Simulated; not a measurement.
# B2W2, a composed functional: a self-consistent calculation at fixed positions

Program: an electronic-structure code (development build), plane waves with its own PAW datasets. The cell is a known structure type with other elements put in, at an estimated volume. It was generated, and needn't be a real material.

## Input

Lengths are in Å, energies in eV and positions fractional. Keys for the starting density, mixing and convergence are left out.

```yaml
crystal:
  lattice:
    - [1.53412068, 2.65717079, 0.0]
    - [-1.53412068, 2.65717079, 0.0]
    - [0.0, 0.0, 5.03526833]
  atoms:
    - { symbol: B, position: [0.66667, 0.66666, 0.0] }
    - { symbol: B, position: [0.33334, 0.33333, 0.5] }
    - { symbol: W, position: [0.66667, 0.66666, 0.375], spin: 1.0 }
    - { symbol: W, position: [0.33334, 0.33333, 0.875], spin: -1.0 }
kpoints:
  mp_grid: { grid: [4, 4, 2], shift: [0, 0, 0] }
magnetization:
  spin_polarized: true
scf:
  occupations: { method: fermi_dirac, width: 0.0295 }
hamiltonian:
  pseudopotentials: { kind: paw }
  xc:
    exchange: pbe
    correlation: pbe
    exx: { coeff: 0.156, omega: 0.108 }
basis:
  ecutwfc: 420
```

## Result

The hybrid ran on the mesh above. Its free energy and density were then corrected to a 7×7×4 mesh, by adding the change that a PBE run showed between the two meshes.

- Free energy: -21075.2515 eV per cell, -5268.8129 eV per atom (its zero depends on the PAW datasets)
- Valence electrons: 34
- k-points at the start of the run: 8
- Spin: collinear
- Total spin moment of the cell: about -0.1 μB

Electrons near each atom are the smooth valence density's integral over a sphere (radii in Å: B 1.15, W 1.40). The spheres may overlap, only waves up to 11 Å⁻¹ are summed, and the values aren't ionic charges. The spin moments are the program's own, from other spheres that don't overlap.

| Atom | Electrons | Spin moment, μB |
|---|---|---|
| B 1 | 4.64 | 0.02 |
| B 2 | 4.64 | 0.02 |
| W 3 | 13.65 | 0.03 |
| W 4 | 13.65 | 0.04 |

Long-wave Fourier components of the smooth valence density, as its integral over the cell times exp(-iG·r), in electrons:

| h k l | d, Å | Re | Im |
|---|---|---|---|
| 0 1 0 | 2.657 | -7.67 | 0.00 |
| 1 0 0 | 2.657 | -7.67 | 0.00 |
| 1 1 0 | 2.657 | -7.67 | 0.00 |
| 0 0 2 | 2.518 | 2.44 | 11.7 |
| 0 1 1 | 2.350 | 6.44 | -4.66 |
| 0 1 -1 | 2.350 | -6.43 | -4.67 |
| 1 0 1 | 2.350 | 6.44 | -4.66 |
| 1 0 -1 | 2.350 | -6.43 | -4.67 |
| 1 1 1 | 2.350 | -6.43 | 4.67 |
| 1 1 -1 | 2.350 | 6.44 | 4.66 |
| 0 1 2 | 1.828 | -0.43 | -3.25 |
| 0 1 -2 | 1.828 | -0.43 | 3.24 |
| 1 0 2 | 1.828 | -0.43 | -3.25 |
| 1 0 -2 | 1.828 | -0.43 | 3.24 |

This state isn't known to be the ground state.
